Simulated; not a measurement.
# Zr4Ru8, r2SCAN: a self-consistent calculation at fixed positions

Program: an electronic-structure code (development build), plane waves with its own PAW datasets. The cell matches entry 1539261 of the Crystallography Open Database, at 0.968 times its volume per atom.

## Input

Lengths are in Å, energies in eV and positions fractional. Keys for the starting density, mixing and convergence are left out.

```yaml
crystal:
  lattice:
    - [5.08549928, 0.0, 0.0]
    - [-2.54274964, 4.40417493, 0.0]
    - [0.0, 0.0, 8.41713935]
  atoms:
    - { symbol: Zr, position: [0.3333, 0.6667, 0.058] }
    - { symbol: Zr, position: [0.6666, 0.3333, 0.558] }
    - { symbol: Zr, position: [0.3333, 0.6667, 0.442] }
    - { symbol: Zr, position: [0.6667, 0.3334, 0.942] }
    - { symbol: Ru, position: [0.833, 0.666, 0.25] }
    - { symbol: Ru, position: [0.167, 0.833, 0.75] }
    - { symbol: Ru, position: [0.334, 0.167, 0.25] }
    - { symbol: Ru, position: [0.167, 0.334, 0.75] }
    - { symbol: Ru, position: [0.833, 0.167, 0.25] }
    - { symbol: Ru, position: [0.666, 0.833, 0.75] }
    - { symbol: Ru, position: [0.0, 0.0, 0.0] }
    - { symbol: Ru, position: [0.0, 0.0, 0.5] }
kpoints:
  mp_grid: { grid: [4, 4, 2], shift: [0.0, 0.0, 0.0] }
magnetization:
  spin_polarized: false
scf:
  occupations: { method: cold, width: 0.1698 }
  lower_state_search: "off"
hamiltonian:
  pseudopotentials: { kind: paw }
  xc: r2scan
basis:
  ecutwfc: 500
```

## Result

- Free energy: -63910.0301 eV per cell, -5325.8358 eV per atom (its zero depends on the PAW datasets)
- Energy extrapolated to zero smearing: -63910.0259 eV per cell
- Valence electrons: 176
- k-points at the start of the run: 14
- Spin: not polarised

Electrons near each atom are the smooth valence density's integral over a sphere (radii in Å: Zr 1.40, Ru 1.40). The spheres may overlap, only waves up to 11 Å⁻¹ are summed, and the values aren't ionic charges.

| Atom | Electrons |
|---|---|
| Zr 1 | 10.08 |
| Zr 2 | 10.08 |
| Zr 3 | 10.08 |
| Zr 4 | 10.08 |
| Ru 5 | 15.57 |
| Ru 6 | 15.57 |
| Ru 7 | 15.57 |
| Ru 8 | 15.57 |
| Ru 9 | 15.57 |
| Ru 10 | 15.57 |
| Ru 11 | 15.56 |
| Ru 12 | 15.56 |

Long-wave Fourier components of the smooth valence density, as its integral over the cell times exp(-iG·r), in electrons:

| h k l | d, Å | Re | Im |
|---|---|---|---|
| 0 1 0 | 4.404 | 20.6 | 0.00 |
| 1 0 0 | 4.404 | 20.6 | 0.00 |
| 1 -1 0 | 4.404 | 20.6 | -0.01 |
| 0 0 2 | 4.209 | -24.8 | 0.00 |
| 0 1 1 | 3.902 | -11.0 | 0.00 |
| 0 1 -1 | 3.902 | 11.0 | 0.00 |
| 1 0 1 | 3.902 | 11.0 | 0.00 |
| 1 0 -1 | 3.902 | -11.0 | 0.00 |
| 1 -1 1 | 3.902 | -11.0 | 0.00 |
| 1 -1 -1 | 3.902 | 11.0 | 0.00 |
| 0 1 2 | 3.043 | 1.09 | 0.00 |
| 0 1 -2 | 3.043 | 1.09 | 0.00 |
| 1 0 2 | 3.043 | 1.09 | 0.00 |
| 1 0 -2 | 3.043 | 1.09 | 0.00 |

This state isn't known to be the ground state.
